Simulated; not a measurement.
# N6CdPd, a composed functional: a self-consistent calculation at fixed positions

Program: an electronic-structure code (development build), plane waves with its own PAW datasets. The cell is a known structure type with other elements put in, at an estimated volume. It was generated, and needn't be a real material.

## Input

Lengths are in Å, energies in eV and positions fractional. Keys for the starting density, mixing and convergence are left out.

```yaml
crystal:
  lattice:
    - [4.93565163, 0.0, 0.0]
    - [-2.46782581, 4.27440083, 0.0]
    - [-2.46782581, 1.42479994, 4.66037272]
  atoms:
    - { symbol: "N", position: [0.25, 0.083, 0.751] }
    - { symbol: "N", position: [0.917, 0.416, 0.751] }
    - { symbol: "N", position: [0.584, 0.75, 0.751] }
    - { symbol: "N", position: [0.75, 0.917, 0.249] }
    - { symbol: "N", position: [0.083, 0.584, 0.249] }
    - { symbol: "N", position: [0.416, 0.25, 0.249] }
    - { symbol: Cd, position: [0.5, 0.5, 0.5] }
    - { symbol: Pd, position: [0.0, 0.0, 0.0] }
kpoints:
  mp_grid: { grid: [5, 5, 4], shift: [0.5, 0.5, 0.0] }
magnetization:
  spin_polarized: false
scf:
  occupations: { method: cold, width: 0.2384 }
  lower_state_search: "off"
hamiltonian:
  pseudopotentials: { kind: paw }
  xc:
    exchange: { pbe: { weight: 1.0, kappa: 0.909, mu: 0.2601 } }
    correlation: lyp
basis:
  ecutwfc: 420
```

## Result

- Free energy: -17587.9364 eV per cell, -2198.4921 eV per atom (its zero depends on the PAW datasets)
- Energy extrapolated to zero smearing: -17587.9287 eV per cell
- Valence electrons: 68
- k-points at the start of the run: 51
- Spin: not polarised

Electrons near each atom are the smooth valence density's integral over a sphere (radii in Å: N 1.02, Cd 1.40, Pd 1.40). The spheres may overlap, only waves up to 11 Å⁻¹ are summed, and the values aren't ionic charges.

| Atom | Electrons |
|---|---|
| N 1 | 4.49 |
| N 2 | 4.49 |
| N 3 | 4.49 |
| N 4 | 4.49 |
| N 5 | 4.49 |
| N 6 | 4.49 |
| Cd 7 | 19.74 |
| Pd 8 | 17.95 |

Long-wave Fourier components of the smooth valence density, as its integral over the cell times exp(-iG·r), in electrons:

| h k l | d, Å | Re | Im |
|---|---|---|---|
| 0 0 1 | 4.660 | -1.77 | 0.00 |
| 1 0 0 | 4.088 | -1.89 | 0.00 |
| 0 1 0 | 4.088 | -1.89 | 0.00 |
| 1 -1 -1 | 4.088 | -1.89 | 0.00 |
| 1 0 -1 | 3.647 | 27.8 | 0.00 |
| 1 -1 0 | 3.647 | 27.8 | 0.00 |
| 0 1 1 | 3.647 | 27.7 | 0.00 |
| 0 1 -1 | 2.706 | 22.9 | 0.00 |
| 1 0 1 | 2.706 | 22.9 | 0.00 |
| 1 -1 -2 | 2.706 | 22.9 | 0.00 |
| 1 1 0 | 2.468 | 13.1 | 0.00 |
| 1 -2 -1 | 2.468 | 13.1 | 0.00 |
| 2 -1 -1 | 2.468 | 13.1 | 0.00 |
| 0 1 2 | 2.340 | -1.90 | 0.00 |

This state isn't known to be the ground state.
